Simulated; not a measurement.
# PrBi, r2SCAN: a self-consistent calculation at fixed positions

Program: an electronic-structure code (development build), plane waves with its own PAW datasets. The cell is a known structure type with other elements put in, at an estimated volume. It was generated, and needn't be a real material.

## Input

Lengths are in Å, energies in eV and positions fractional. Keys for the starting density, mixing and convergence are left out.

```yaml
crystal:
  lattice:
    - [0.0, 3.207015, 3.207015]
    - [3.207015, 0.0, 3.207015]
    - [3.207015, 3.207015, 0.0]
  atoms:
    - { symbol: Pr, position: [0.0, 0.0, 0.0] }
    - { symbol: Bi, position: [0.5, 0.5, 0.5] }
kpoints:
  mp_grid: { grid: [5, 5, 5], shift: [0.0, 0.0, 0.0] }
magnetization:
  spin_polarized: false
scf:
  occupations: { method: fermi_dirac }
  lower_state_search: standard
hamiltonian:
  pseudopotentials: { kind: paw }
  xc: r2scan
basis:
  ecutwfc: 500
```

## Result

- Free energy: -19360.6051 eV per cell, -9680.3026 eV per atom (its zero depends on the PAW datasets)
- Energy extrapolated to zero smearing: -19360.4306 eV per cell
- Valence electrons: 28
- k-points at the start of the run: 63 (the crystal's symmetry wasn't imposed)
- Spin: not polarised

Electrons near each atom are the smooth valence density's integral over a sphere (radii in Å: Pr 1.40, Bi 1.40). The spheres may overlap, only waves up to 11 Å⁻¹ are summed, and the values aren't ionic charges.

| Atom | Electrons |
|---|---|
| Pr 1 | 10.37 |
| Bi 2 | 13.11 |

Long-wave Fourier components of the smooth valence density, as its integral over the cell times exp(-iG·r), in electrons:

| h k l | d, Å | Re | Im |
|---|---|---|---|
| 0 1 0 | 3.703 | -2.56 | 0.00 |
| 1 0 0 | 3.703 | -2.57 | 0.00 |
| 0 0 1 | 3.703 | -2.57 | 0.00 |
| 1 1 1 | 3.703 | -2.57 | 0.00 |
| 1 1 0 | 3.207 | 14.6 | 0.00 |
| 0 1 1 | 3.207 | 14.6 | 0.00 |
| 1 0 1 | 3.207 | 14.6 | 0.00 |
| 0 1 -1 | 2.268 | 8.77 | 0.00 |
| 1 0 -1 | 2.268 | 8.78 | 0.00 |
| 1 2 1 | 2.268 | 8.77 | 0.00 |
| 1 -1 0 | 2.268 | 8.77 | 0.00 |
| 2 1 1 | 2.268 | 8.78 | 0.00 |
| 1 1 2 | 2.268 | 8.78 | 0.00 |
| 0 2 1 | 1.934 | -1.77 | 0.00 |

This state isn't known to be the ground state.
